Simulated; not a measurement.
# Pt4Si4Gd2, PBE: a self-consistent calculation at fixed positions

Program: an electronic-structure code (development build), plane waves with its own PAW datasets. The cell is disordered. It was generated, and needn't be a real material.

## Input

Lengths are in Å, energies in eV and positions fractional. Keys for the starting density, mixing and convergence are left out.

```yaml
crystal:
  lattice:
    - [4.597103, 0.366339, -0.285438]
    - [-0.431637, 6.36862, -0.009545]
    - [-0.111034, -1.364451, 6.608702]
  atoms:
    - { symbol: Pt, position: [0.829984, 0.527967, 0.294484] }
    - { symbol: Pt, position: [0.434454, 0.886976, 0.993695] }
    - { symbol: Si, position: [0.231626, 0.94063, 0.35161] }
    - { symbol: Si, position: [0.943189, 0.768705, 0.063987] }
    - { symbol: Pt, position: [0.619518, 0.21877, 0.449064] }
    - { symbol: Pt, position: [0.247763, 0.275794, 0.141987] }
    - { symbol: Si, position: [0.391356, 0.639706, 0.476962] }
    - { symbol: Si, position: [0.729415, 0.21457, 0.988164] }
    - { symbol: Gd, position: [0.897756, 0.877345, 0.671529] }
    - { symbol: Gd, position: [0.153592, 0.383873, 0.725826] }
kpoints:
  mp_grid: { grid: [4, 3, 3], shift: [0.5, 0.5, 0.5] }
magnetization:
  spin_polarized: false
scf:
  occupations: { method: fermi_dirac }
  lower_state_search: "off"
hamiltonian:
  pseudopotentials: { kind: paw }
  xc: pbe
basis:
  ecutwfc: 420
```

## Result

- Free energy: -71290.2370 eV per cell, -7129.0237 eV per atom (its zero depends on the PAW datasets)
- Energy extrapolated to zero smearing: -71289.3919 eV per cell
- Valence electrons: 124
- k-points at the start of the run: 18
- Spin: not polarised

Electrons near each atom are the smooth valence density's integral over a sphere (radii in Å: Pt 1.40, Si 1.40, Gd 1.40). The spheres may overlap, only waves up to 11 Å⁻¹ are summed, and the values aren't ionic charges.

| Atom | Electrons |
|---|---|
| Pt 1 | 17.11 |
| Pt 2 | 17.07 |
| Si 3 | 3.55 |
| Si 4 | 3.53 |
| Pt 5 | 17.02 |
| Pt 6 | 17.11 |
| Si 7 | 3.44 |
| Si 8 | 3.40 |
| Gd 9 | 15.98 |
| Gd 10 | 15.86 |

Long-wave Fourier components of the smooth valence density, as its integral over the cell times exp(-iG·r), in electrons:

| h k l | d, Å | Re | Im |
|---|---|---|---|
| 0 0 1 | 6.582 | -2.38 | -6.90 |
| 0 1 0 | 6.251 | -1.57 | -14.2 |
| 0 1 -1 | 5.073 | 19.9 | -4.55 |
| 1 0 0 | 4.600 | 2.73 | -1.45 |
| 0 1 1 | 4.135 | -2.41 | 18.9 |
| 1 0 -1 | 3.946 | -13.8 | -34.5 |
| 1 -1 0 | 3.718 | -1.77 | -4.16 |
| 1 1 0 | 3.693 | -25.7 | 6.75 |
| 1 0 1 | 3.617 | -1.84 | -10.8 |
| 1 1 -1 | 3.525 | 0.72 | -24.8 |
| 1 -1 1 | 3.302 | -22.5 | 20.1 |
| 0 0 2 | 3.291 | -5.05 | -9.23 |
| 0 1 -2 | 3.189 | 24.6 | 7.61 |
| 1 -1 -1 | 3.176 | 22.0 | 3.53 |

This state isn't known to be the ground state.
